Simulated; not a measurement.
# F4Au2Al2, a composed functional: a self-consistent calculation at fixed positions

Program: an electronic-structure code (development build), plane waves with its own PAW datasets. The cell is a known structure type with other elements put in, at an estimated volume. It was generated, and needn't be a real material.

## Input

Lengths are in Å, energies in eV and positions fractional. Keys for the starting density, mixing and convergence are left out.

```yaml
crystal:
  lattice:
    - [3.035657, 0.0, 0.0]
    - [-1.517828, 2.628957, 0.0]
    - [0.0, 0.0, 12.999623]
  atoms:
    - { symbol: F, position: [0.3333, 0.6667, 0.075] }
    - { symbol: F, position: [0.6666, 0.3333, 0.575] }
    - { symbol: F, position: [0.3333, 0.6667, 0.425] }
    - { symbol: F, position: [0.6667, 0.3334, 0.925] }
    - { symbol: Au, position: [0.3333, 0.6667, 0.25] }
    - { symbol: Au, position: [0.6666, 0.3333, 0.75] }
    - { symbol: Al, position: [0.0, 0.0, 0.0] }
    - { symbol: Al, position: [0.0, 0.0, 0.5] }
kpoints:
  mp_grid: { grid: [4, 4, 1], shift: [0, 0, 0] }
magnetization:
  spin_polarized: false
scf:
  occupations: { method: fermi_dirac, width: 0.072 }
hamiltonian:
  pseudopotentials: { kind: paw }
  xc: { preset: r2scan0, exx: 0.108 }
basis:
  ecutwfc: 500
```

## Result

The hybrid ran on the mesh above. Its free energy and density were then corrected to a 7×7×2 mesh, by adding the change that an r2SCAN run showed between the two meshes.

- Free energy: -30640.9545 eV per cell, -3830.1193 eV per atom (its zero depends on the PAW datasets)
- Valence electrons: 72
- k-points at the start of the run: 10
- Spin: not polarised

Electrons near each atom are the smooth valence density's integral over a sphere (radii in Å: F 0.96, Au 1.40, Al 1.40). The spheres may overlap, only waves up to 11 Å⁻¹ are summed, and the values aren't ionic charges.

| Atom | Electrons |
|---|---|
| F 1 | 6.81 |
| F 2 | 6.81 |
| F 3 | 6.81 |
| F 4 | 6.81 |
| Au 5 | 17.83 |
| Au 6 | 17.83 |
| Al 7 | 2.63 |
| Al 8 | 2.63 |

Long-wave Fourier components of the smooth valence density, as its integral over the cell times exp(-iG·r), in electrons:

| h k l | d, Å | Re | Im |
|---|---|---|---|
| 0 0 2 | 6.500 | -15.0 | 0.00 |
| 0 0 4 | 3.250 | 19.5 | 0.00 |
| 0 1 0 | 2.629 | -20.1 | 0.00 |
| 1 0 0 | 2.629 | -20.1 | 0.00 |
| 1 -1 0 | 2.629 | -20.1 | -0.01 |
| 0 1 1 | 2.577 | 25.2 | 0.00 |
| 0 1 -1 | 2.577 | -25.2 | 0.00 |
| 1 0 1 | 2.577 | -25.2 | -0.01 |
| 1 0 -1 | 2.577 | 25.2 | 0.01 |
| 1 -1 1 | 2.577 | 25.2 | 0.01 |
| 1 -1 -1 | 2.577 | -25.2 | -0.01 |
| 0 1 2 | 2.437 | 3.90 | 0.00 |
| 0 1 -2 | 2.437 | 3.90 | 0.00 |
| 1 0 2 | 2.437 | 3.91 | 0.00 |

This state isn't known to be the ground state.
